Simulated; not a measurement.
# I4C2H4, a composed functional: a self-consistent calculation at fixed positions

Program: an electronic-structure code (development build), plane waves with its own PAW datasets. The cell is strained, with displaced atoms. It was generated, and needn't be a real material.

## Input

Lengths are in Å, energies in eV and positions fractional. Keys for the starting density, mixing and convergence are left out.

```yaml
crystal:
  lattice:
    - [-0.014562, -6.444118, 2.3383]
    - [3.624175, 0.011797, 2.348115]
    - [-3.626848, 0.004039, 7.048478]
  atoms:
    - { symbol: I, position: [0.727057, 0.709064, 0.689985] }
    - { symbol: I, position: [0.727504, 0.199488, 0.197538] }
    - { symbol: I, position: [0.274373, 0.051442, 0.056727] }
    - { symbol: I, position: [0.271702, 0.548191, 0.55841] }
    - { symbol: C, position: [0.994617, 0.489555, 0.505666] }
    - { symbol: C, position: [0.004873, 0.001886, 0.996687] }
    - { symbol: H, position: [0.002606, 0.607266, 0.370541] }
    - { symbol: H, position: [0.007774, 0.099703, 0.883391] }
    - { symbol: H, position: [0.000948, 0.25747, 0.495733] }
    - { symbol: H, position: [0.998447, 0.772995, 0.984938] }
kpoints:
  mp_grid: { grid: [3, 4, 3], shift: [0.5, 0.0, 0.0] }
magnetization:
  spin_polarized: false
scf:
  occupations: { method: fermi_dirac }
  lower_state_search: "off"
hamiltonian:
  pseudopotentials: { kind: paw }
  xc: { exchange: { slater: 0.53, pbe: 0.47 }, correlation: pbe }
basis:
  ecutwfc: 420
```

## Result

- Free energy: -30137.3638 eV per cell, -3013.7364 eV per atom (its zero depends on the PAW datasets)
- Energy extrapolated to zero smearing: -30137.3638 eV per cell
- Valence electrons: 80
- k-points at the start of the run: 19
- Spin: not polarised

Electrons near each atom are the smooth valence density's integral over a sphere (radii in Å: I 1.40, C 1.06, H 0.66). The spheres may overlap, only waves up to 11 Å⁻¹ are summed, and the values aren't ionic charges.

| Atom | Electrons |
|---|---|
| I 1 | 15.12 |
| I 2 | 15.07 |
| I 3 | 15.12 |
| I 4 | 15.11 |
| C 5 | 4.24 |
| C 6 | 4.40 |
| H 7 | 0.81 |
| H 8 | 1.06 |
| H 9 | 0.97 |
| H 10 | 0.96 |

Long-wave Fourier components of the smooth valence density, as its integral over the cell times exp(-iG·r), in electrons:

| h k l | d, Å | Re | Im |
|---|---|---|---|
| 0 0 1 | 7.544 | -0.57 | 0.10 |
| 1 0 0 | 6.448 | 1.96 | -0.04 |
| 1 0 1 | 5.811 | 0.35 | -0.62 |
| 1 0 -1 | 4.318 | -0.44 | -1.02 |
| 0 1 0 | 4.242 | 0.76 | -0.24 |
| 1 1 0 | 3.835 | -0.58 | 0.41 |
| 0 1 1 | 3.775 | 6.54 | -27.4 |
| 0 0 2 | 3.772 | 6.80 | -29.6 |
| 1 0 2 | 3.771 | 6.76 | -29.5 |
| 1 1 1 | 3.764 | 6.46 | -31.4 |
| 0 1 -1 | 3.625 | 52.0 | -0.21 |
| 2 0 1 | 3.338 | 0.72 | 0.36 |
| 1 -1 0 | 3.310 | 0.29 | 0.71 |
| 2 0 0 | 3.224 | -33.8 | 0.04 |

This state isn't known to be the ground state.
